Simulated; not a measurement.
# HgSb2S4, PBE: a self-consistent calculation at fixed positions

Program: an electronic-structure code (development build), plane waves with its own PAW datasets. The cell is a known structure type with other elements put in, at an estimated volume. It was generated, and needn't be a real material.

## Input

Lengths are in Å, energies in eV and positions fractional. Keys for the starting density, mixing and convergence are left out.

```yaml
crystal:
  lattice:
    - [0.0, 5.838365, 0.0]
    - [5.838365, 0.0, 0.0]
    - [2.919183, 2.919183, -5.424109]
  atoms:
    - { symbol: Hg, position: [0.0, 0.0, 0.0] }
    - { symbol: Sb, position: [0.5, 0.5, 0.0] }
    - { symbol: Sb, position: [0.75, 0.25, 0.5] }
    - { symbol: S, position: [0.4049, 0.4092, 0.7252] }
    - { symbol: S, position: [0.5908, 0.1301, 0.2748] }
    - { symbol: S, position: [0.8699, 0.8656, 0.7252] }
    - { symbol: S, position: [0.1344, 0.5951, 0.2748] }
kpoints:
  mp_grid: { grid: [4, 4, 4], shift: [0.0, 0.0, 0.0] }
magnetization:
  spin_polarized: false
scf:
  occupations: { method: methfessel_paxton, width: 0.0194 }
  lower_state_search: "off"
hamiltonian:
  pseudopotentials: { kind: paw }
  xc: pbe
basis:
  ecutwfc: 420
```

## Result

- Free energy: -30388.4112 eV per cell, -4341.2016 eV per atom (its zero depends on the PAW datasets)
- Energy extrapolated to zero smearing: -30388.4111 eV per cell
- Valence electrons: 74
- k-points at the start of the run: 14
- Spin: not polarised

Electrons near each atom are the smooth valence density's integral over a sphere (radii in Å: Hg 1.40, Sb 1.40, S 1.32). The spheres may overlap, only waves up to 11 Å⁻¹ are summed, and the values aren't ionic charges.

| Atom | Electrons |
|---|---|
| Hg 1 | 18.50 |
| Sb 2 | 13.27 |
| Sb 3 | 13.27 |
| S 4 | 5.40 |
| S 5 | 5.40 |
| S 6 | 5.40 |
| S 7 | 5.40 |

Long-wave Fourier components of the smooth valence density, as its integral over the cell times exp(-iG·r), in electrons:

| h k l | d, Å | Re | Im |
|---|---|---|---|
| 0 0 1 | 5.424 | 14.1 | 0.00 |
| 0 1 0 | 5.141 | 3.25 | -11.8 |
| 0 1 1 | 5.141 | 3.25 | 11.8 |
| 1 0 0 | 5.141 | 3.25 | 11.8 |
| 1 0 1 | 5.141 | 3.25 | -11.8 |
| 1 -1 0 | 4.128 | 15.5 | 0.00 |
| 1 1 1 | 4.128 | 15.5 | 0.00 |
| 1 -1 -1 | 3.285 | 32.3 | -11.9 |
| 1 1 0 | 3.285 | 32.3 | 11.9 |
| 1 -1 1 | 3.285 | 32.3 | 11.9 |
| 1 1 2 | 3.285 | 32.3 | -11.9 |
| 0 1 2 | 3.074 | 4.91 | -8.98 |
| 0 1 -1 | 3.074 | 4.91 | 8.98 |
| 1 0 -1 | 3.074 | 4.91 | -8.98 |

This state isn't known to be the ground state.
